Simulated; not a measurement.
# Se6Ga4, a composed functional: a self-consistent calculation at fixed positions

Program: an electronic-structure code (development build), plane waves with its own PAW datasets. The cell is a slab in vacuum. It was generated, and needn't be a real material.

## Input

Lengths are in Å, energies in eV and positions fractional. Keys for the starting density, mixing and convergence are left out.

```yaml
crystal:
  lattice:
    - [7.109004, 0.0, 0.0]
    - [3.750375, -6.289084, 0.0]
    - [0.0, 0.0, 17.357037]
  atoms:
    - { symbol: Se, position: [0.851615, 0.844623, 0.150236] }
    - { symbol: Se, position: [0.56576, 0.463843, 0.228336] }
    - { symbol: Ga, position: [0.350724, 0.251217, 0.294063] }
    - { symbol: Ga, position: [0.853632, 0.80679, 0.306917] }
    - { symbol: Ga, position: [0.916525, 0.256655, 0.287164] }
    - { symbol: Ga, position: [0.067882, 0.416589, 0.094547] }
    - { symbol: Se, position: [0.901161, 0.28542, 0.029843] }
    - { symbol: Se, position: [0.395339, 0.741844, 0.034771] }
    - { symbol: Se, position: [0.360433, 0.297655, 0.054154] }
    - { symbol: Se, position: [0.206059, 0.099914, 0.220357] }
kpoints:
  mp_grid: { grid: [3, 3, 1], shift: [0.5, 0.5, 0.0] }
magnetization:
  spin_polarized: false
scf:
  occupations: { method: fermi_dirac, width: 0.0735 }
  lower_state_search: "off"
hamiltonian:
  pseudopotentials: { kind: paw }
  xc: { exchange: slater, correlation: pbe }
basis:
  ecutwfc: 420
```

## Result

- Free energy: -46748.4933 eV per cell, -4674.8493 eV per atom (its zero depends on the PAW datasets)
- Energy extrapolated to zero smearing: -46748.3995 eV per cell
- Valence electrons: 148
- k-points at the start of the run: 5
- Spin: not polarised

Electrons near each atom are the smooth valence density's integral over a sphere (radii in Å: Se 1.40, Ga 1.40). The spheres may overlap, only waves up to 11 Å⁻¹ are summed, and the values aren't ionic charges.

| Atom | Electrons |
|---|---|
| Se 1 | 14.62 |
| Se 2 | 14.68 |
| Ga 3 | 11.81 |
| Ga 4 | 11.51 |
| Ga 5 | 12.15 |
| Ga 6 | 12.79 |
| Se 7 | 14.81 |
| Se 8 | 14.41 |
| Se 9 | 15.16 |
| Se 10 | 15.18 |

Long-wave Fourier components of the smooth valence density, as its integral over the cell times exp(-iG·r), in electrons:

| h k l | d, Å | Re | Im |
|---|---|---|---|
| 0 0 1 | 17.357 | 59.9 | -99.4 |
| 0 0 2 | 8.678 | -19.9 | -37.0 |
| 0 1 0 | 6.289 | -9.15 | -31.3 |
| 1 1 0 | 6.271 | -10.2 | -9.34 |
| 1 0 0 | 6.106 | 11.1 | -7.03 |
| 0 1 1 | 5.913 | -33.6 | -9.87 |
| 0 1 -1 | 5.913 | 8.87 | -10.9 |
| 1 1 1 | 5.898 | -1.15 | -0.92 |
| 1 1 -1 | 5.898 | -0.28 | -21.1 |
| 0 0 3 | 5.786 | 27.3 | 3.17 |
| 1 0 1 | 5.760 | 1.75 | -21.4 |
| 1 0 -1 | 5.760 | 1.51 | -1.73 |
| 0 1 2 | 5.093 | -14.0 | 13.4 |
| 0 1 -2 | 5.093 | -11.1 | -1.22 |

This state isn't known to be the ground state.
